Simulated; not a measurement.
# Ag6K2S4, a composed functional: a self-consistent calculation at fixed positions

Program: an electronic-structure code (development build), plane waves with its own PAW datasets. The cell is a known structure type with other elements put in, then strained and with its atoms displaced. It was generated, and needn't be a real material.

## Input

Lengths are in Å, energies in eV and positions fractional. Keys for the starting density, mixing and convergence are left out.

```yaml
crystal:
  lattice:
    - [0.015815, 4.354867, -0.000788]
    - [8.231143, -2.147475, 0.034855]
    - [3.714951, 0.015048, -7.872216]
  atoms:
    - { symbol: Ag, position: [0.774924, 0.373245, 0.568527] }
    - { symbol: Ag, position: [0.297245, 0.606558, 0.417811] }
    - { symbol: K, position: [0.14026, 0.294447, 0.947224] }
    - { symbol: K, position: [0.925468, 0.709563, 0.079901] }
    - { symbol: Ag, position: [0.66696, 0.193142, 0.328808] }
    - { symbol: Ag, position: [0.382064, 0.855472, 0.587064] }
    - { symbol: S, position: [0.542173, 0.06819, 0.769446] }
    - { symbol: S, position: [0.526865, 0.976746, 0.232075] }
    - { symbol: S, position: [0.141265, 0.373125, 0.258652] }
    - { symbol: S, position: [0.823779, 0.6266, 0.681646] }
    - { symbol: Ag, position: [0.172362, 0.089212, 0.616431] }
    - { symbol: Ag, position: [0.892102, 0.864843, 0.382534] }
kpoints:
  mp_grid: { grid: [4, 3, 3], shift: [0.0, 0.0, 0.0] }
magnetization:
  spin_polarized: false
scf:
  occupations: { method: fermi_dirac }
  lower_state_search: "off"
hamiltonian:
  pseudopotentials: { kind: paw }
  xc: { exchange: { slater: 0.85, pbe: 0.15 }, correlation: pbe }
basis:
  ecutwfc: 420
```

## Result

- Free energy: -51008.8067 eV per cell, -4250.7339 eV per atom (its zero depends on the PAW datasets)
- Energy extrapolated to zero smearing: -51008.7961 eV per cell
- Valence electrons: 156
- k-points at the start of the run: 19
- Spin: not polarised

Electrons near each atom are the smooth valence density's integral over a sphere (radii in Å: Ag 1.40, K 1.40, S 1.32). The spheres may overlap, only waves up to 11 Å⁻¹ are summed, and the values aren't ionic charges.

| Atom | Electrons |
|---|---|
| Ag 1 | 18.08 |
| Ag 2 | 17.97 |
| K 3 | 7.81 |
| K 4 | 7.81 |
| Ag 5 | 18.40 |
| Ag 6 | 18.13 |
| S 7 | 5.48 |
| S 8 | 5.45 |
| S 9 | 5.33 |
| S 10 | 5.12 |
| Ag 11 | 18.32 |
| Ag 12 | 18.27 |

Long-wave Fourier components of the smooth valence density, as its integral over the cell times exp(-iG·r), in electrons:

| h k l | d, Å | Re | Im |
|---|---|---|---|
| 0 0 1 | 7.888 | -68.3 | -9.56 |
| 0 1 0 | 7.466 | 15.9 | -1.83 |
| 0 1 1 | 7.134 | -3.57 | -2.70 |
| 0 1 -1 | 4.546 | -13.9 | -9.79 |
| 0 1 2 | 4.323 | -15.6 | 5.08 |
| 1 0 0 | 4.188 | 4.39 | -0.47 |
| 1 -1 0 | 4.173 | -20.7 | -4.95 |
| 0 2 1 | 4.113 | -8.56 | 3.60 |
| 0 0 2 | 3.944 | 13.5 | -3.06 |
| 1 0 1 | 3.896 | 22.5 | -0.14 |
| 1 -1 -1 | 3.883 | 3.45 | 0.41 |
| 0 2 0 | 3.733 | -11.5 | 4.89 |
| 0 2 2 | 3.567 | 4.05 | 5.07 |
| 1 0 -1 | 3.529 | -7.21 | 2.53 |

This state isn't known to be the ground state.
